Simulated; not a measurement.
# Tm2Mg2, PBE: a self-consistent calculation at fixed positions

Program: an electronic-structure code (development build), plane waves with its own PAW datasets. The cell matches entry 1523863 of the Crystallography Open Database, at 1.005 times its volume per atom.

## Input

Lengths are in Å, energies in eV and positions fractional. Keys for the starting density, mixing and convergence are left out.

```yaml
crystal:
  lattice:
    - [3.75006231, 3.75006231, 0.0]
    - [0.0, 3.75006231, 3.75006231]
    - [3.75006231, 0.0, 3.75006231]
  atoms:
    - { symbol: Tm, position: [0.25, 0.25, 0.25], spin: 2.0 }
    - { symbol: Tm, position: [0.75, 0.75, 0.75], spin: 2.0 }
    - { symbol: Mg, position: [0.0, 0.0, 0.0] }
    - { symbol: Mg, position: [0.5, 0.5, 0.5] }
kpoints:
  mp_grid: { grid: [4, 4, 4], shift: [0.0, 0.0, 0.0] }
magnetization:
  spin_polarized: true
scf:
  occupations: { method: gaussian, width: 0.2461 }
hamiltonian:
  pseudopotentials: { kind: paw }
  xc: pbe
basis:
  ecutwfc: 420
```

## Result

- Free energy: -29671.2327 eV per cell, -7417.8082 eV per atom (its zero depends on the PAW datasets)
- Energy extrapolated to zero smearing: -29671.0062 eV per cell
- Valence electrons: 66
- k-points at the start of the run: 36 (the crystal's symmetry wasn't imposed)
- Spin: collinear
- Total spin moment of the cell: about 2.5 μB

Electrons near each atom are the smooth valence density's integral over a sphere (radii in Å: Tm 1.40, Mg 1.40). The spheres may overlap, only waves up to 11 Å⁻¹ are summed, and the values aren't ionic charges. The spin moments are the program's own, from other spheres that don't overlap.

| Atom | Electrons | Spin moment, μB |
|---|---|---|
| Tm 1 | 20.87 | 1.32 |
| Tm 2 | 20.87 | 1.32 |
| Mg 3 | 8.99 | -0.01 |
| Mg 4 | 8.99 | -0.01 |

Long-wave Fourier components of the smooth valence density, as its integral over the cell times exp(-iG·r), in electrons:

| h k l | d, Å | Re | Im |
|---|---|---|---|
| 1 1 0 | 3.750 | -19.5 | 0.00 |
| 0 1 1 | 3.750 | -19.5 | 0.00 |
| 1 0 1 | 3.750 | -19.5 | 0.00 |
| 0 1 -1 | 2.652 | 42.5 | 0.00 |
| 1 0 -1 | 2.652 | 42.5 | 0.00 |
| 1 2 1 | 2.652 | 42.5 | 0.00 |
| 1 -1 0 | 2.652 | 42.5 | 0.00 |
| 2 1 1 | 2.652 | 42.5 | 0.00 |
| 1 1 2 | 2.652 | 42.5 | 0.00 |
| 0 2 0 | 2.165 | -13.2 | 0.00 |
| 2 0 0 | 2.165 | -13.2 | 0.00 |
| 0 0 2 | 2.165 | -13.2 | 0.00 |
| 2 2 2 | 2.165 | -13.2 | 0.00 |
| 2 2 0 | 1.875 | 32.9 | 0.00 |

This state isn't known to be the ground state. An open f shell has many self-consistent states, and a run often ends in a higher one.
